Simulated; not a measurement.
# Mn2P2Rb2, PBE0: a self-consistent calculation at fixed positions

Program: an electronic-structure code (development build), plane waves with its own PAW datasets. The cell is strained, with displaced atoms. It was generated, and needn't be a real material.

## Input

Lengths are in Å, energies in eV and positions fractional. Keys for the starting density, mixing and convergence are left out.

```yaml
crystal:
  lattice:
    - [4.296043, 0.112005, -0.079413]
    - [0.112005, 4.406101, 0.047816]
    - [-0.148085, 0.089164, 7.513066]
  atoms:
    - { symbol: Mn, position: [0.943679, 0.022451, 0.98795], spin: 4.5 }
    - { symbol: Mn, position: [0.515301, 0.524527, 0.977875], spin: -4.5 }
    - { symbol: P, position: [0.988543, 0.478687, 0.184929] }
    - { symbol: P, position: [0.486952, 0.032685, 0.809831] }
    - { symbol: Rb, position: [0.993432, 0.50735, 0.655075] }
    - { symbol: Rb, position: [0.526523, 0.998077, 0.364857] }
kpoints:
  mp_grid: { grid: [4, 4, 3], shift: [0, 0, 0] }
magnetization:
  spin_polarized: true
scf:
  occupations: { method: fermi_dirac }
hamiltonian:
  pseudopotentials: { kind: paw }
  xc: pbe0
basis:
  ecutwfc: 420
```

## Result

- Free energy: -15851.4152 eV per cell, -2641.9025 eV per atom (its zero depends on the PAW datasets)
- Energy extrapolated to zero smearing: -15851.4152 eV per cell
- Valence electrons: 58
- k-points at the start of the run: 26
- Spin: collinear
- Total spin moment of the cell: about 0.0 μB

Electrons near each atom are the smooth valence density's integral over a sphere (radii in Å: Mn 1.40, P 1.39, Rb 1.40). The spheres may overlap, only waves up to 11 Å⁻¹ are summed, and the values aren't ionic charges. The spin moments are the program's own, from other spheres that don't overlap.

| Atom | Electrons | Spin moment, μB |
|---|---|---|
| Mn 1 | 14.13 | 4.08 |
| Mn 2 | 14.07 | -4.21 |
| P 3 | 4.53 | 0.00 |
| P 4 | 4.71 | 0.00 |
| Rb 5 | 7.54 | 0.00 |
| Rb 6 | 7.51 | 0.00 |

Long-wave Fourier components of the smooth valence density, as the integral over the cell of the density times exp(-iG·r), in electrons:

| h k l | d, Å | Re | Im |
|---|---|---|---|
| 0 0 1 | 7.508 | 21.7 | 3.60 |
| 0 1 0 | 4.401 | 0.00 | -0.63 |
| 1 0 0 | 4.289 | -0.64 | 6.63 |
| 0 1 1 | 3.837 | -0.63 | -4.41 |
| 1 0 -1 | 3.789 | -0.43 | 2.05 |
| 0 1 -1 | 3.757 | -0.44 | 3.56 |
| 0 0 2 | 3.754 | 15.9 | 5.13 |
| 1 0 1 | 3.663 | 0.36 | 6.78 |
| 1 1 0 | 3.155 | 7.68 | 0.15 |
| 1 -1 0 | 2.995 | 7.46 | 5.45 |
| 1 1 -1 | 2.920 | 23.2 | -2.53 |
| 1 1 1 | 2.897 | 23.2 | 0.86 |
| 0 1 2 | 2.891 | 1.13 | 9.07 |
| 1 0 -2 | 2.881 | -0.03 | 15.4 |

This state isn't known to be the ground state.
